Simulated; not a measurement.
# Ca2Sn2Si2O10, PBE: a self-consistent calculation at fixed positions

Program: an electronic-structure code (development build), plane waves with its own PAW datasets. The cell is strained, with displaced atoms. It was generated, and needn't be a real material.

## Input

Lengths are in Å, energies in eV and positions fractional. Keys for the starting density, mixing and convergence are left out.

```yaml
crystal:
  lattice:
    - [-7.270981, -0.016498, 0.016349]
    - [-1.3622, -4.543578, 3.272862]
    - [-1.341702, 4.427844, 3.113618]
  atoms:
    - { symbol: Ca, position: [0.754275, 0.851362, 0.164865] }
    - { symbol: Ca, position: [0.241179, 0.173438, 0.84324] }
    - { symbol: Sn, position: [0.505072, 0.489899, 0.490892] }
    - { symbol: Sn, position: [0.982324, 0.517399, 0.539951] }
    - { symbol: Si, position: [0.272079, 0.813206, 0.184031] }
    - { symbol: Si, position: [0.754848, 0.192316, 0.825758] }
    - { symbol: O, position: [0.256507, 0.422096, 0.57417] }
    - { symbol: O, position: [0.732832, 0.592372, 0.414319] }
    - { symbol: O, position: [0.078343, 0.083893, 0.260386] }
    - { symbol: O, position: [0.407075, 0.760154, 0.89612] }
    - { symbol: O, position: [0.925924, 0.895111, 0.717424] }
    - { symbol: O, position: [0.575028, 0.266914, 0.087021] }
    - { symbol: O, position: [0.625062, 0.197153, 0.604893] }
    - { symbol: O, position: [0.867841, 0.401936, 0.826429] }
    - { symbol: O, position: [0.346385, 0.832103, 0.395116] }
    - { symbol: O, position: [0.156823, 0.588421, 0.13127] }
kpoints:
  mp_grid: { grid: [3, 4, 4], shift: [0.5, 0.0, 0.5] }
magnetization:
  spin_polarized: false
scf:
  occupations: { method: cold, width: 0.0164 }
  lower_state_search: "off"
hamiltonian:
  pseudopotentials: { kind: paw }
  xc: pbe
basis:
  ecutwfc: 420
```

## Result

- Free energy: -22639.1949 eV per cell, -1414.9497 eV per atom (its zero depends on the PAW datasets)
- Energy extrapolated to zero smearing: -22639.1949 eV per cell
- Valence electrons: 116
- k-points at the start of the run: 24
- Spin: not polarised

Electrons near each atom are the smooth valence density's integral over a sphere (radii in Å: Ca 1.40, Sn 1.40, Si 1.40, O 0.95). The spheres may overlap, only waves up to 11 Å⁻¹ are summed, and the values aren't ionic charges.

| Atom | Electrons |
|---|---|
| Ca 1 | 8.38 |
| Ca 2 | 8.42 |
| Sn 3 | 12.85 |
| Sn 4 | 12.53 |
| Si 5 | 8.18 |
| Si 6 | 6.78 |
| O 7 | 5.79 |
| O 8 | 5.79 |
| O 9 | 5.71 |
| O 10 | 5.85 |
| O 11 | 5.78 |
| O 12 | 5.84 |
| O 13 | 5.81 |
| O 14 | 5.90 |
| O 15 | 6.01 |
| O 16 | 5.72 |

Long-wave Fourier components of the smooth valence density, as its integral over the cell times exp(-iG·r), in electrons:

| h k l | d, Å | Re | Im |
|---|---|---|---|
| 1 0 0 | 6.689 | -0.52 | -0.43 |
| 0 1 0 | 5.285 | -17.4 | 0.24 |
| 0 0 1 | 5.114 | -15.9 | 2.55 |
| 1 1 0 | 4.994 | 1.65 | 0.88 |
| 1 0 1 | 4.885 | 1.33 | 1.22 |
| 0 1 -1 | 4.484 | 8.17 | 2.49 |
| 1 -1 1 | 3.741 | -2.48 | -0.10 |
| 1 1 -1 | 3.708 | -0.39 | 4.02 |
| 1 -1 0 | 3.622 | 0.47 | -3.37 |
| 1 0 -1 | 3.551 | 1.18 | -5.98 |
| 1 1 1 | 3.451 | -1.58 | -3.28 |
| 2 1 0 | 3.351 | -27.4 | -2.09 |
| 2 0 0 | 3.345 | -0.78 | 1.13 |
| 2 0 1 | 3.329 | -27.2 | 2.19 |

This state isn't known to be the ground state.
